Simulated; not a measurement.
# In4Sn4Sr4, RPBE: a self-consistent calculation at fixed positions

Program: an electronic-structure code (development build), plane waves with its own PAW datasets. The cell is a known structure type with other elements put in, at an estimated volume. It was generated, and needn't be a real material.

## Input

Lengths are in Å, energies in eV and positions fractional. Keys for the starting density, mixing and convergence are left out.

```yaml
crystal:
  lattice:
    - [8.420975, 0.0, 0.0]
    - [0.0, 5.064938, 0.0]
    - [0.0, 0.0, 9.007766]
  atoms:
    - { symbol: In, position: [0.644, 0.25, 0.066] }
    - { symbol: In, position: [0.856, 0.75, 0.566] }
    - { symbol: In, position: [0.144, 0.25, 0.434] }
    - { symbol: In, position: [0.356, 0.75, 0.934] }
    - { symbol: Sn, position: [0.278, 0.25, 0.108] }
    - { symbol: Sn, position: [0.222, 0.75, 0.608] }
    - { symbol: Sn, position: [0.778, 0.25, 0.392] }
    - { symbol: Sn, position: [0.722, 0.75, 0.892] }
    - { symbol: Sr, position: [0.511, 0.25, 0.688] }
    - { symbol: Sr, position: [0.989, 0.75, 0.188] }
    - { symbol: Sr, position: [0.011, 0.25, 0.812] }
    - { symbol: Sr, position: [0.489, 0.75, 0.312] }
kpoints:
  mp_grid: { grid: [2, 4, 2], shift: [0.0, 0.0, 0.0] }
magnetization:
  spin_polarized: false
scf:
  occupations: { method: gaussian, width: 0.1799 }
  lower_state_search: "off"
hamiltonian:
  pseudopotentials: { kind: paw }
  xc: rpbe
basis:
  ecutwfc: 420
```

## Result

- Free energy: -60765.6621 eV per cell, -5063.8052 eV per atom (its zero depends on the PAW datasets)
- Energy extrapolated to zero smearing: -60765.6166 eV per cell
- Valence electrons: 148
- k-points at the start of the run: 12
- Spin: not polarised

Electrons near each atom are the smooth valence density's integral over a sphere (radii in Å: In 1.40, Sn 1.40, Sr 1.40). The spheres may overlap, only waves up to 11 Å⁻¹ are summed, and the values aren't ionic charges.

| Atom | Electrons |
|---|---|
| In 1 | 11.42 |
| In 2 | 11.42 |
| In 3 | 11.42 |
| In 4 | 11.42 |
| Sn 5 | 12.24 |
| Sn 6 | 12.24 |
| Sn 7 | 12.24 |
| Sn 8 | 12.24 |
| Sr 9 | 8.00 |
| Sr 10 | 8.00 |
| Sr 11 | 8.00 |
| Sr 12 | 8.00 |

Long-wave Fourier components of the smooth valence density, as its integral over the cell times exp(-iG·r), in electrons:

| h k l | d, Å | Re | Im |
|---|---|---|---|
| 1 0 1 | 6.152 | -19.9 | 0.00 |
| 1 0 -1 | 6.152 | -19.9 | 0.00 |
| 0 0 2 | 4.504 | 17.0 | 0.00 |
| 0 1 1 | 4.415 | -18.4 | 0.00 |
| 0 1 -1 | 4.415 | 18.4 | 0.00 |
| 2 0 0 | 4.210 | -23.1 | 0.00 |
| 1 0 2 | 3.971 | -15.9 | 0.00 |
| 1 0 -2 | 3.971 | 15.9 | 0.00 |
| 1 1 1 | 3.910 | -4.68 | 0.00 |
| 1 1 -1 | 3.910 | -4.68 | 0.00 |
| 1 -1 1 | 3.910 | 4.68 | 0.00 |
| 1 -1 -1 | 3.910 | 4.68 | 0.00 |
| 2 0 1 | 3.814 | -2.72 | 0.00 |
| 2 0 -1 | 3.814 | 2.72 | 0.00 |

This state isn't known to be the ground state.
